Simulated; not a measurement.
# Te2Pd, a composed functional with spin-orbit coupling: a self-consistent calculation at fixed positions

Program: an electronic-structure code (development build), plane waves with its own PAW datasets. The cell is a crystal's, with a point defect. It was generated, and needn't be a real material.

## Input

Lengths are in Å, energies in eV and positions fractional. Keys for the starting density, mixing and convergence are left out.

```yaml
crystal:
  lattice:
    - [2.001834, 3.519937, 0.024579]
    - [-2.038028, 3.540833, 0.051292]
    - [-0.033925, 0.05563, 5.134047]
  atoms:
    - { symbol: Te, position: [0.971373, 0.048335, 0.9768] }
    - { symbol: Te, position: [0.38342, 0.300882, 0.257926] }
    - { symbol: Pd, position: [0.639226, 0.6657, 0.769137] }
kpoints:
  mp_grid: { grid: [3, 3, 2], shift: [0, 0, 0] }
magnetization:
  noncollinear: true
  spin_orbit: true
scf:
  occupations: { method: fermi_dirac, width: 0.1434 }
hamiltonian:
  pseudopotentials: { kind: paw_fr }
  xc: { exchange: pbe, correlation: pbe, exx: { coeff: 0.059 } }
basis:
  ecutwfc: 420
```

## Result

The hybrid ran on the mesh above. Its free energy and density were then corrected to a 5×5×4 mesh, by adding the change that a PBE run showed between the two meshes.

- Free energy: -20937.3168 eV per cell, -6979.1056 eV per atom (its zero depends on the PAW datasets)
- Valence electrons: 50
- k-points at the start of the run: 10
- Spin: spinor wavefunctions, with every site's spin moment under 0.01 μB

Electrons near each atom are the smooth valence density's integral over a sphere (radii in Å: Te 1.40, Pd 1.40). The spheres may overlap, only waves up to 11 Å⁻¹ are summed, and the values aren't ionic charges.

| Atom | Electrons |
|---|---|
| Te 1 | 14.45 |
| Te 2 | 14.21 |
| Pd 3 | 17.45 |

Long-wave Fourier components of the smooth valence density, as its integral over the cell times exp(-iG·r), in electrons:

| h k l | d, Å | Re | Im |
|---|---|---|---|
| 0 0 1 | 5.133 | 14.0 | 4.20 |
| 1 1 0 | 3.530 | 1.85 | -3.87 |
| 0 1 0 | 3.521 | 0.13 | -1.94 |
| 1 0 0 | 3.491 | -5.82 | 4.80 |
| 1 1 1 | 2.938 | 28.0 | -1.72 |
| 0 1 1 | 2.934 | -10.0 | -2.72 |
| 1 0 -1 | 2.887 | 23.2 | 2.12 |
| 1 0 1 | 2.886 | -6.69 | 3.81 |
| 1 1 -1 | 2.880 | -10.4 | -3.97 |
| 0 1 -1 | 2.874 | 25.6 | 0.63 |
| 0 0 2 | 2.566 | -10.1 | 5.57 |
| 1 1 2 | 2.097 | 12.8 | 1.59 |
| 0 1 2 | 2.096 | 11.1 | -1.89 |
| 1 0 -2 | 2.068 | 16.8 | -0.60 |

This state isn't known to be the ground state.
